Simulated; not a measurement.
# Hg2GeRb4, r2SCAN: a self-consistent calculation at fixed positions

Program: an electronic-structure code (development build), plane waves with its own PAW datasets. The cell is disordered. It was generated, and needn't be a real material.

## Input

Lengths are in Å, energies in eV and positions fractional. Keys for the starting density, mixing and convergence are left out.

```yaml
crystal:
  lattice:
    - [7.41733, 0.377615, -0.722174]
    - [0.065352, 6.330143, -0.056563]
    - [0.363235, -0.859801, 6.300822]
  atoms:
    - { symbol: Hg, position: [0.852397, 0.882296, 0.974522] }
    - { symbol: Ge, position: [0.145437, 0.98748, 0.764558] }
    - { symbol: Rb, position: [0.439294, 0.585665, 0.535683] }
    - { symbol: Rb, position: [0.694759, 0.398236, 0.017079] }
    - { symbol: Rb, position: [0.962157, 0.530903, 0.552133] }
    - { symbol: Rb, position: [0.69788, 0.042749, 0.45917] }
    - { symbol: Hg, position: [0.184329, 0.615392, 0.031653] }
kpoints:
  mp_grid: { grid: [3, 3, 3], shift: [0.5, 0.5, 0.0] }
magnetization:
  spin_polarized: false
scf:
  occupations: { method: fermi_dirac }
  lower_state_search: "off"
hamiltonian:
  pseudopotentials: { kind: paw }
  xc: r2scan
basis:
  ecutwfc: 500
```

## Result

- Free energy: -45068.7547 eV per cell, -6438.3935 eV per atom (its zero depends on the PAW datasets)
- Energy extrapolated to zero smearing: -45068.6766 eV per cell
- Valence electrons: 90
- k-points at the start of the run: 14
- Spin: not polarised

Electrons near each atom are the smooth valence density's integral over a sphere (radii in Å: Hg 1.40, Ge 1.40, Rb 1.40). The spheres may overlap, only waves up to 11 Å⁻¹ are summed, and the values aren't ionic charges.

| Atom | Electrons |
|---|---|
| Hg 1 | 18.64 |
| Ge 2 | 12.62 |
| Rb 3 | 7.47 |
| Rb 4 | 7.48 |
| Rb 5 | 7.49 |
| Rb 6 | 7.48 |
| Hg 7 | 18.55 |

Long-wave Fourier components of the smooth valence density, as its integral over the cell times exp(-iG·r), in electrons:

| h k l | d, Å | Re | Im |
|---|---|---|---|
| 1 0 0 | 7.442 | 21.9 | 0.63 |
| 0 0 1 | 6.300 | 22.9 | 13.4 |
| 0 1 0 | 6.256 | 0.72 | 23.8 |
| 1 1 0 | 4.926 | 16.3 | 25.0 |
| 1 0 -1 | 4.900 | 10.0 | -10.6 |
| 0 1 -1 | 4.789 | 3.63 | 3.19 |
| 1 0 1 | 4.722 | 22.8 | 7.31 |
| 1 -1 0 | 4.662 | 0.71 | 1.64 |
| 1 1 -1 | 4.164 | -1.65 | 16.0 |
| 0 1 1 | 4.156 | -1.11 | 26.3 |
| 1 -1 1 | 3.903 | 15.0 | 7.79 |
| 2 0 0 | 3.721 | -16.7 | -7.69 |
| 1 1 1 | 3.648 | 17.5 | 25.3 |
| 1 -1 -1 | 3.610 | -5.59 | -13.4 |

This state isn't known to be the ground state.
